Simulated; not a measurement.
# PdRb2Br6Cl, PBE: a self-consistent calculation at fixed positions

Program: an electronic-structure code (development build), plane waves with its own PAW datasets. The cell is a crystal's, with a point defect. It was generated, and needn't be a real material.

## Input

Lengths are in Å, energies in eV and positions fractional. Keys for the starting density, mixing and convergence are left out.

```yaml
crystal:
  lattice:
    - [0.042167, 5.216428, 5.213997]
    - [5.178334, 0.040294, 5.21587]
    - [5.201293, 5.24126, 0.017335]
  atoms:
    - { symbol: Pd, position: [0.972676, 0.028568, 0.983888] }
    - { symbol: Rb, position: [0.301686, 0.252256, 0.245036] }
    - { symbol: Rb, position: [0.743703, 0.792576, 0.748017] }
    - { symbol: Br, position: [0.756523, 0.245513, 0.243614] }
    - { symbol: Br, position: [0.247896, 0.760123, 0.241036] }
    - { symbol: Br, position: [0.178913, 0.791686, 0.774501] }
    - { symbol: Br, position: [0.699389, 0.27806, 0.763116] }
    - { symbol: Br, position: [0.287491, 0.209567, 0.733685] }
    - { symbol: Br, position: [0.797886, 0.749351, 0.213725] }
    - { symbol: Cl, position: [0.4916, 0.619123, 0.446038] }
kpoints:
  mp_grid: { grid: [3, 3, 3], shift: [0.5, 0.0, 0.5] }
magnetization:
  spin_polarized: false
scf:
  occupations: { method: fermi_dirac }
  lower_state_search: "off"
hamiltonian:
  pseudopotentials: { kind: paw }
  xc: pbe
basis:
  ecutwfc: 420
```

## Result

- Free energy: -31292.4618 eV per cell, -3129.2462 eV per atom (its zero depends on the PAW datasets)
- Energy extrapolated to zero smearing: -31292.3965 eV per cell
- Valence electrons: 85
- k-points at the start of the run: 14
- Spin: not polarised

Electrons near each atom are the smooth valence density's integral over a sphere (radii in Å: Pd 1.40, Rb 1.40, Br 1.40, Cl 1.28). The spheres may overlap, only waves up to 11 Å⁻¹ are summed, and the values aren't ionic charges.

| Atom | Electrons |
|---|---|
| Pd 1 | 17.43 |
| Rb 2 | 7.46 |
| Rb 3 | 7.46 |
| Br 4 | 6.12 |
| Br 5 | 6.02 |
| Br 6 | 6.21 |
| Br 7 | 6.05 |
| Br 8 | 6.05 |
| Br 9 | 6.18 |
| Cl 10 | 6.20 |

Long-wave Fourier components of the smooth valence density, as its integral over the cell times exp(-iG·r), in electrons:

| h k l | d, Å | Re | Im |
|---|---|---|---|
| 1 1 1 | 6.037 | 11.8 | 3.22 |
| 0 0 1 | 6.010 | 13.0 | -0.17 |
| 0 1 0 | 5.974 | 15.5 | 0.69 |
| 1 0 0 | 5.971 | 8.60 | 2.93 |
| 1 0 1 | 5.208 | 17.2 | 6.63 |
| 1 1 0 | 5.206 | 17.4 | 2.90 |
| 0 1 1 | 5.168 | 17.3 | 1.60 |
| 1 1 2 | 3.692 | 19.4 | 1.54 |
| 2 1 1 | 3.688 | 18.5 | 0.23 |
| 0 1 -1 | 3.677 | 17.3 | -8.53 |
| 1 2 1 | 3.675 | 17.1 | -10.2 |
| 1 0 -1 | 3.661 | 20.5 | 0.76 |
| 1 -1 0 | 3.646 | 18.1 | 0.28 |
| 2 1 2 | 3.153 | 5.88 | 4.76 |

This state isn't known to be the ground state.
